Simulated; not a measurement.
# Ga4Mo12, PBE: a self-consistent calculation at fixed positions

Program: an electronic-structure code (development build), plane waves with its own PAW datasets. The cell matches entry 4003974 of the Crystallography Open Database, at 0.965 times its volume per atom.

## Input

Lengths are in Å, energies in eV and positions fractional. Keys for the starting density, mixing and convergence are left out.

```yaml
crystal:
  lattice:
    - [4.8810516, 0.0, 0.0]
    - [0.0, 9.7621032, 0.0]
    - [0.0, 0.0, 4.8810516]
  atoms:
    - { symbol: Ga, position: [0.0, 0.0, 0.0] }
    - { symbol: Ga, position: [0.0, 0.5, 0.0] }
    - { symbol: Ga, position: [0.5, 0.25, 0.5] }
    - { symbol: Ga, position: [0.5, 0.75, 0.5] }
    - { symbol: Mo, position: [0.25, 0.0, 0.5] }
    - { symbol: Mo, position: [0.25, 0.5, 0.5] }
    - { symbol: Mo, position: [0.5, 0.375, 0.0] }
    - { symbol: Mo, position: [0.5, 0.875, 0.0] }
    - { symbol: Mo, position: [0.75, 0.0, 0.5] }
    - { symbol: Mo, position: [0.75, 0.5, 0.5] }
    - { symbol: Mo, position: [0.5, 0.125, 0.0] }
    - { symbol: Mo, position: [0.5, 0.625, 0.0] }
    - { symbol: Mo, position: [0.0, 0.25, 0.75] }
    - { symbol: Mo, position: [0.0, 0.75, 0.75] }
    - { symbol: Mo, position: [0.0, 0.25, 0.25] }
    - { symbol: Mo, position: [0.0, 0.75, 0.25] }
kpoints:
  mp_grid: { grid: [4, 2, 4], shift: [0.5, 0.0, 0.5] }
magnetization:
  spin_polarized: false
scf:
  occupations: { method: fermi_dirac }
hamiltonian:
  pseudopotentials: { kind: paw }
  xc: pbe
basis:
  ecutwfc: 420
```

## Result

- Free energy: -74606.6473 eV per cell, -4662.9155 eV per atom (its zero depends on the PAW datasets)
- Energy extrapolated to zero smearing: -74606.5271 eV per cell
- Valence electrons: 220
- k-points at the start of the run: 6
- Spin: not polarised

Electrons near each atom are the smooth valence density's integral over a sphere (radii in Å: Ga 1.40, Mo 1.40). The spheres may overlap, only waves up to 11 Å⁻¹ are summed, and the values aren't ionic charges.

| Atom | Electrons |
|---|---|
| Ga 1 | 12.63 |
| Ga 2 | 12.63 |
| Ga 3 | 12.63 |
| Ga 4 | 12.63 |
| Mo 5 | 13.04 |
| Mo 6 | 13.04 |
| Mo 7 | 13.04 |
| Mo 8 | 13.04 |
| Mo 9 | 13.04 |
| Mo 10 | 13.04 |
| Mo 11 | 13.04 |
| Mo 12 | 13.04 |
| Mo 13 | 13.04 |
| Mo 14 | 13.04 |
| Mo 15 | 13.04 |
| Mo 16 | 13.04 |

Long-wave Fourier components of the smooth valence density, as its integral over the cell times exp(-iG·r), in electrons:

| h k l | d, Å | Re | Im |
|---|---|---|---|
| 0 2 1 | 3.451 | 3.78 | 0.00 |
| 0 2 -1 | 3.451 | 3.78 | 0.00 |
| 1 0 1 | 3.451 | 3.77 | 0.00 |
| 1 0 -1 | 3.451 | 3.77 | 0.00 |
| 1 2 0 | 3.451 | 3.78 | 0.00 |
| 1 -2 0 | 3.451 | 3.78 | 0.00 |
| 0 0 2 | 2.441 | 56.1 | 0.00 |
| 0 4 0 | 2.441 | 56.1 | 0.00 |
| 2 0 0 | 2.441 | 56.1 | 0.00 |
| 0 2 2 | 2.183 | 40.2 | 0.00 |
| 0 2 -2 | 2.183 | 40.2 | 0.00 |
| 0 4 1 | 2.183 | -40.2 | 0.00 |
| 0 4 -1 | 2.183 | -40.2 | 0.00 |
| 1 0 2 | 2.183 | -40.2 | 0.00 |

This state isn't known to be the ground state.
